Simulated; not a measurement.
# Fe2, LDA: a self-consistent calculation at fixed positions

Program: an electronic-structure code (development build), plane waves with its own PAW datasets. The cell is a known structure type with other elements put in, at an estimated volume. It was generated, and needn't be a real material.

## Input

Lengths are in Å, energies in eV and positions fractional. Keys for the starting density, mixing and convergence are left out.

```yaml
crystal:
  lattice:
    - [3.66372716, 1.83186358, 1.83186358]
    - [1.83186358, 3.66372716, 1.83186358]
    - [1.83186358, 1.83186358, 3.66372716]
  atoms:
    - { symbol: Fe, position: [0.0, 0.0, 0.0], spin: 2.61, spin_axis: [0.0, 0.0, 1.0] }
    - { symbol: Fe, position: [0.5, 0.5, 0.5], spin: 2.61, spin_axis: [0.86603, 0.0, -0.5] }
kpoints:
  mp_grid: { grid: [8, 8, 8], shift: [0.0, 0.0, 0.0] }
magnetization:
  noncollinear: true
  spin_orbit: false
scf:
  occupations: { method: cold, width: 0.1082 }
hamiltonian:
  pseudopotentials: { kind: paw }
  xc: lda
basis:
  ecutwfc: 420
```

## Result

The moments were held by a constraint that the input above leaves out: spin_locking {"lock_directions": true}.

- Free energy: -8839.1813 eV per cell, -4419.5907 eV per atom (its zero depends on the PAW datasets)
- Energy extrapolated to zero smearing: -8839.1796 eV per cell
- Valence electrons: 32
- k-points at the start of the run: 65
- Spin: spinor wavefunctions
- Total spin moment of the cell: about (1.8, 0.0, 1.0) μB

Electrons near each atom are the smooth valence density's integral over a sphere (radii in Å: Fe 1.40). The spheres may overlap, only waves up to 11 Å⁻¹ are summed, and the values aren't ionic charges. The spin moments are the program's own, under a smooth weight round each atom that overlaps its neighbours', so an atom can show some of a neighbour's spin and they needn't add up to the total.

| Atom | Electrons | Spin moment (x, y, z), μB |
|---|---|---|
| Fe 1 | 15.81 | 0.01, 0.00, 1.94 |
| Fe 2 | 15.81 | 1.69, 0.00, -0.96 |

Long-wave Fourier components of the smooth valence density, as its integral over the cell times exp(-iG·r), in electrons:

| h k l | d, Å | Re | Im |
|---|---|---|---|
| 2 2 2 | 2.115 | 17.6 | 0.00 |
| 1 1 0 | 2.115 | 17.6 | 0.00 |
| 0 1 1 | 2.115 | 17.6 | 0.00 |
| 1 0 1 | 2.115 | 17.6 | 0.00 |
| 2 1 1 | 1.832 | 15.2 | 0.00 |
| 1 1 2 | 1.832 | 15.2 | 0.00 |
| 1 2 1 | 1.832 | 15.2 | 0.00 |
| 3 2 3 | 1.295 | 9.30 | 0.00 |
| 1 0 -1 | 1.295 | 9.26 | 0.00 |
| 2 3 3 | 1.295 | 9.30 | 0.00 |
| 3 3 2 | 1.295 | 9.30 | 0.00 |
| 0 1 -1 | 1.295 | 9.26 | 0.00 |
| 1 -1 0 | 1.295 | 9.26 | 0.00 |
| 3 2 1 | 1.105 | 6.47 | 0.00 |
